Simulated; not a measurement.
# NiCaLa2O5, PBE: a self-consistent calculation at fixed positions

Program: an electronic-structure code (development build), plane waves with its own PAW datasets. The cell is disordered. It was generated, and needn't be a real material.

## Input

Lengths are in Å, energies in eV and positions fractional. Keys for the starting density, mixing and convergence are left out.

```yaml
crystal:
  lattice:
    - [4.706705, -1.39212, 0.016583]
    - [-0.066214, 5.560483, -0.656391]
    - [-0.396776, 0.089525, 5.411271]
  atoms:
    - { symbol: Ni, position: [0.109441, 0.508625, 0.509638] }
    - { symbol: Ca, position: [0.892963, 0.186539, 0.836207] }
    - { symbol: La, position: [0.836416, 0.699459, 0.113975] }
    - { symbol: La, position: [0.510756, 0.136587, 0.315451] }
    - { symbol: O, position: [0.231242, 0.968666, 0.890741] }
    - { symbol: O, position: [0.441348, 0.891818, 0.690419] }
    - { symbol: O, position: [0.294945, 0.475795, 0.185768] }
    - { symbol: O, position: [0.515441, 0.709892, 0.457626] }
    - { symbol: O, position: [0.984278, 0.809275, 0.651187] }
kpoints:
  mp_grid: { grid: [4, 4, 4], shift: [0.0, 0.0, 0.5] }
magnetization:
  spin_polarized: false
scf:
  occupations: { method: fermi_dirac }
  lower_state_search: "off"
hamiltonian:
  pseudopotentials: { kind: paw }
  xc: pbe
basis:
  ecutwfc: 420
```

## Result

- Free energy: -22986.7801 eV per cell, -2554.0867 eV per atom (its zero depends on the PAW datasets)
- Energy extrapolated to zero smearing: -22986.6973 eV per cell
- Valence electrons: 80
- k-points at the start of the run: 32
- Spin: not polarised

Electrons near each atom are the smooth valence density's integral over a sphere (radii in Å: Ni 1.38, Ca 1.40, La 1.40, O 0.95). The spheres may overlap, only waves up to 11 Å⁻¹ are summed, and the values aren't ionic charges.

| Atom | Electrons |
|---|---|
| Ni 1 | 17.68 |
| Ca 2 | 8.69 |
| La 3 | 8.27 |
| La 4 | 8.28 |
| O 5 | 5.59 |
| O 6 | 5.58 |
| O 7 | 5.55 |
| O 8 | 5.56 |
| O 9 | 5.49 |

Long-wave Fourier components of the smooth valence density, as its integral over the cell times exp(-iG·r), in electrons:

| h k l | d, Å | Re | Im |
|---|---|---|---|
| 0 0 1 | 5.369 | -13.5 | 2.21 |
| 0 1 0 | 5.310 | -5.81 | 8.95 |
| 1 0 0 | 4.666 | 9.13 | -10.2 |
| 1 -1 0 | 4.190 | -13.6 | 8.37 |
| 0 1 -1 | 4.040 | 16.1 | -18.6 |
| 1 0 -1 | 3.722 | -1.55 | -1.99 |
| 0 1 1 | 3.557 | 11.9 | 5.57 |
| 1 0 1 | 3.351 | -1.26 | 18.3 |
| 1 -1 1 | 3.311 | 12.7 | -16.9 |
| 1 -1 -1 | 3.296 | 14.4 | -4.95 |
| 1 1 0 | 3.074 | -10.3 | 6.93 |
| 1 1 -1 | 2.849 | 0.93 | -15.9 |
| 0 0 2 | 2.685 | 5.90 | -1.49 |
| 1 -2 0 | 2.683 | -1.95 | -20.1 |

This state isn't known to be the ground state.
